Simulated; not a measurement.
# PbRb2Cl6, r2SCAN: a self-consistent calculation at fixed positions

Program: an electronic-structure code (development build), plane waves with its own PAW datasets. The cell is a slab in vacuum. It was generated, and needn't be a real material.

## Input

Lengths are in Å, energies in eV and positions fractional. Keys for the starting density, mixing and convergence are left out.

```yaml
crystal:
  lattice:
    - [7.320779, 0.0, 0.0]
    - [-3.548511, 6.19972, 0.0]
    - [0.0, 0.0, 14.085279]
  atoms:
    - { symbol: Pb, position: [0.957026, 0.012691, 0.05573] }
    - { symbol: Rb, position: [0.626233, 0.385536, 0.150316] }
    - { symbol: Rb, position: [0.943119, 0.020329, 0.357308] }
    - { symbol: Cl, position: [0.138902, 0.400713, 0.146386] }
    - { symbol: Cl, position: [0.112602, 0.862474, 0.154849] }
    - { symbol: Cl, position: [0.42387, 0.022265, 0.376428] }
    - { symbol: Cl, position: [0.426487, 0.550159, 0.373521] }
    - { symbol: Cl, position: [0.932471, 0.548786, 0.359026] }
    - { symbol: Cl, position: [0.615899, 0.8651, 0.160374] }
kpoints:
  mp_grid: { grid: [3, 3, 1], shift: [0.5, 0.5, 0.0] }
magnetization:
  spin_polarized: false
scf:
  occupations: { method: fermi_dirac, width: 0.0204 }
  lower_state_search: "off"
hamiltonian:
  pseudopotentials: { kind: paw }
  xc: r2scan
basis:
  ecutwfc: 500
```

## Result

- Free energy: -24987.3948 eV per cell, -2776.3772 eV per atom (its zero depends on the PAW datasets)
- Energy extrapolated to zero smearing: -24987.3823 eV per cell
- Valence electrons: 74
- k-points at the start of the run: 5
- Spin: not polarised

Electrons near each atom are the smooth valence density's integral over a sphere (radii in Å: Pb 1.40, Rb 1.40, Cl 1.28). The spheres may overlap, only waves up to 11 Å⁻¹ are summed, and the values aren't ionic charges.

| Atom | Electrons |
|---|---|
| Pb 1 | 11.97 |
| Rb 2 | 7.43 |
| Rb 3 | 7.43 |
| Cl 4 | 6.15 |
| Cl 5 | 6.26 |
| Cl 6 | 5.95 |
| Cl 7 | 5.95 |
| Cl 8 | 5.99 |
| Cl 9 | 6.18 |

Long-wave Fourier components of the smooth valence density, as its integral over the cell times exp(-iG·r), in electrons:

| h k l | d, Å | Re | Im |
|---|---|---|---|
| 0 0 1 | 14.085 | 9.80 | -50.1 |
| 0 0 2 | 7.043 | -2.71 | -6.66 |
| 1 0 0 | 6.354 | 11.7 | 3.09 |
| 1 -1 0 | 6.254 | 12.0 | 3.12 |
| 0 1 0 | 6.200 | 10.7 | 2.00 |
| 1 0 1 | 5.792 | 11.6 | -1.07 |
| 1 0 -1 | 5.792 | 8.36 | 8.24 |
| 1 -1 1 | 5.716 | 10.0 | -1.44 |
| 1 -1 -1 | 5.716 | 8.76 | 7.92 |
| 0 1 1 | 5.674 | 10.1 | -5.31 |
| 0 1 -1 | 5.674 | 5.89 | 1.46 |
| 1 0 2 | 4.718 | 8.57 | -4.27 |
| 1 0 -2 | 4.718 | 3.55 | 5.28 |
| 0 0 3 | 4.695 | 1.41 | -27.4 |

This state isn't known to be the ground state.
